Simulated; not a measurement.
# Ga3Au4Ca4, PBE: a self-consistent calculation at fixed positions

Program: an electronic-structure code (development build), plane waves with its own PAW datasets. The cell is a crystal's, with a point defect. It was generated, and needn't be a real material.

## Input

Lengths are in Å, energies in eV and positions fractional. Keys for the starting density, mixing and convergence are left out.

```yaml
crystal:
  lattice:
    - [7.159778, -0.070996, 0.077646]
    - [-0.044282, 4.701513, -0.073696]
    - [0.082455, -0.125471, 7.53753]
  atoms:
    - { symbol: Ga, position: [0.190184, 0.26383, 0.063188] }
    - { symbol: Ga, position: [0.356328, 0.759672, 0.602666] }
    - { symbol: Ga, position: [0.843734, 0.773019, 0.949249] }
    - { symbol: Au, position: [0.299414, 0.276923, 0.392213] }
    - { symbol: Au, position: [0.184162, 0.733597, 0.943356] }
    - { symbol: Au, position: [0.817576, 0.212808, 0.101074] }
    - { symbol: Au, position: [0.707131, 0.774375, 0.607474] }
    - { symbol: Ca, position: [0.002468, 0.240694, 0.694445] }
    - { symbol: Ca, position: [0.493373, 0.672931, 0.182699] }
    - { symbol: Ca, position: [0.54845, 0.269509, 0.787331] }
    - { symbol: Ca, position: [0.99693, 0.738827, 0.336287] }
kpoints:
  mp_grid: { grid: [3, 4, 3], shift: [0.5, 0.0, 0.5] }
magnetization:
  spin_polarized: false
scf:
  occupations: { method: fermi_dirac }
  lower_state_search: "off"
hamiltonian:
  pseudopotentials: { kind: paw }
  xc: pbe
basis:
  ecutwfc: 420
```

## Result

- Free energy: -71219.7518 eV per cell, -6474.5229 eV per atom (its zero depends on the PAW datasets)
- Energy extrapolated to zero smearing: -71219.6631 eV per cell
- Valence electrons: 155
- k-points at the start of the run: 19
- Spin: not polarised

Electrons near each atom are the smooth valence density's integral over a sphere (radii in Å: Ga 1.40, Au 1.40, Ca 1.40). The spheres may overlap, only waves up to 11 Å⁻¹ are summed, and the values aren't ionic charges.

| Atom | Electrons |
|---|---|
| Ga 1 | 12.24 |
| Ga 2 | 12.01 |
| Ga 3 | 12.31 |
| Au 4 | 17.86 |
| Au 5 | 18.04 |
| Au 6 | 17.93 |
| Au 7 | 17.92 |
| Ca 8 | 8.44 |
| Ca 9 | 8.48 |
| Ca 10 | 8.48 |
| Ca 11 | 8.47 |

Long-wave Fourier components of the smooth valence density, as its integral over the cell times exp(-iG·r), in electrons:

| h k l | d, Å | Re | Im |
|---|---|---|---|
| 0 0 1 | 7.533 | 14.3 | 3.32 |
| 1 0 0 | 7.158 | 8.22 | -8.23 |
| 1 0 1 | 5.245 | 12.8 | -0.06 |
| 1 0 -1 | 5.135 | 31.6 | 9.07 |
| 0 1 0 | 4.699 | -1.44 | 10.4 |
| 0 1 -1 | 4.045 | 20.3 | -10.8 |
| 1 -1 0 | 3.962 | 14.2 | 13.7 |
| 0 1 1 | 3.931 | -19.8 | -1.76 |
| 1 1 0 | 3.895 | -4.41 | 6.71 |
| 0 0 2 | 3.767 | 20.2 | -15.5 |
| 2 0 0 | 3.579 | -29.5 | 10.0 |
| 1 -1 1 | 3.564 | -15.0 | -9.67 |
| 1 1 -1 | 3.481 | 18.5 | 5.84 |
| 1 -1 -1 | 3.452 | -17.0 | 4.59 |

This state isn't known to be the ground state.
